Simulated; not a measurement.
# Rh5CaAs4, r2SCAN with spin-orbit coupling: a self-consistent calculation at fixed positions

Program: an electronic-structure code (development build), plane waves with its own PAW datasets. The cell is a crystal's, with a point defect. It was generated, and needn't be a real material.

## Input

Lengths are in Å, energies in eV and positions fractional. Keys for the starting density, mixing and convergence are left out.

```yaml
crystal:
  lattice:
    - [7.037171, 0.066808, -0.305358]
    - [-3.460728, 6.13428, 0.08476]
    - [-0.159231, -0.040896, 3.722128]
  atoms:
    - { symbol: Rh, position: [0.566338, 0.464218, 0.975247] }
    - { symbol: Rh, position: [0.925254, 0.466968, 0.983987] }
    - { symbol: Rh, position: [0.477263, 0.04383, 0.987144] }
    - { symbol: Ca, position: [0.987631, 0.006874, 0.964277] }
    - { symbol: As, position: [0.837066, 0.224569, 0.476991] }
    - { symbol: As, position: [0.368096, 0.19158, 0.513897] }
    - { symbol: As, position: [0.851977, 0.627512, 0.409458] }
    - { symbol: As, position: [0.297331, 0.609492, 0.992565] }
    - { symbol: Rh, position: [0.637427, 0.810876, 0.529179] }
    - { symbol: Rh, position: [0.186605, 0.396956, 0.518152] }
kpoints:
  mp_grid: { grid: [3, 3, 5], shift: [0.5, 0.0, 0.5] }
magnetization:
  noncollinear: true
  spin_orbit: true
scf:
  occupations: { method: fermi_dirac }
hamiltonian:
  pseudopotentials: { kind: paw_fr }
  xc: r2scan
basis:
  ecutwfc: 500
```

## Result

- Free energy: -53312.3077 eV per cell, -5331.2308 eV per atom (its zero depends on the PAW datasets)
- Energy extrapolated to zero smearing: -53312.2354 eV per cell
- Valence electrons: 155
- k-points at the start of the run: 23
- Spin: spinor wavefunctions, with every site's spin moment under 0.01 μB

Electrons near each atom are the smooth valence density's integral over a sphere (radii in Å: Rh 1.40, Ca 1.40, As 1.40). The spheres may overlap, only waves up to 11 Å⁻¹ are summed, and the values aren't ionic charges.

| Atom | Electrons |
|---|---|
| Rh 1 | 16.63 |
| Rh 2 | 17.00 |
| Rh 3 | 16.32 |
| Ca 4 | 8.68 |
| As 5 | 14.83 |
| As 6 | 14.59 |
| As 7 | 14.72 |
| As 8 | 14.75 |
| Rh 9 | 16.31 |
| Rh 10 | 17.09 |

Long-wave Fourier components of the smooth valence density, as its integral over the cell times exp(-iG·r), in electrons:

| h k l | d, Å | Re | Im |
|---|---|---|---|
| 0 1 0 | 6.166 | -25.6 | -13.6 |
| 1 0 0 | 6.145 | -8.92 | 8.52 |
| 1 -1 0 | 6.053 | -4.41 | 5.76 |
| 0 0 1 | 3.711 | -1.84 | 3.17 |
| 1 1 0 | 3.574 | -27.2 | -1.32 |
| 1 -2 0 | 3.520 | 7.05 | -10.5 |
| 2 -1 0 | 3.508 | 1.30 | 4.96 |
| 1 0 -1 | 3.304 | -15.1 | -1.89 |
| 1 -1 -1 | 3.258 | -11.0 | -16.1 |
| 0 1 -1 | 3.209 | -10.8 | 5.78 |
| 0 1 1 | 3.151 | -4.88 | 11.3 |
| 0 2 0 | 3.083 | 14.3 | -9.14 |
| 1 -1 1 | 3.078 | -21.8 | -10.4 |
| 2 0 0 | 3.072 | 3.54 | 20.7 |

This state isn't known to be the ground state.
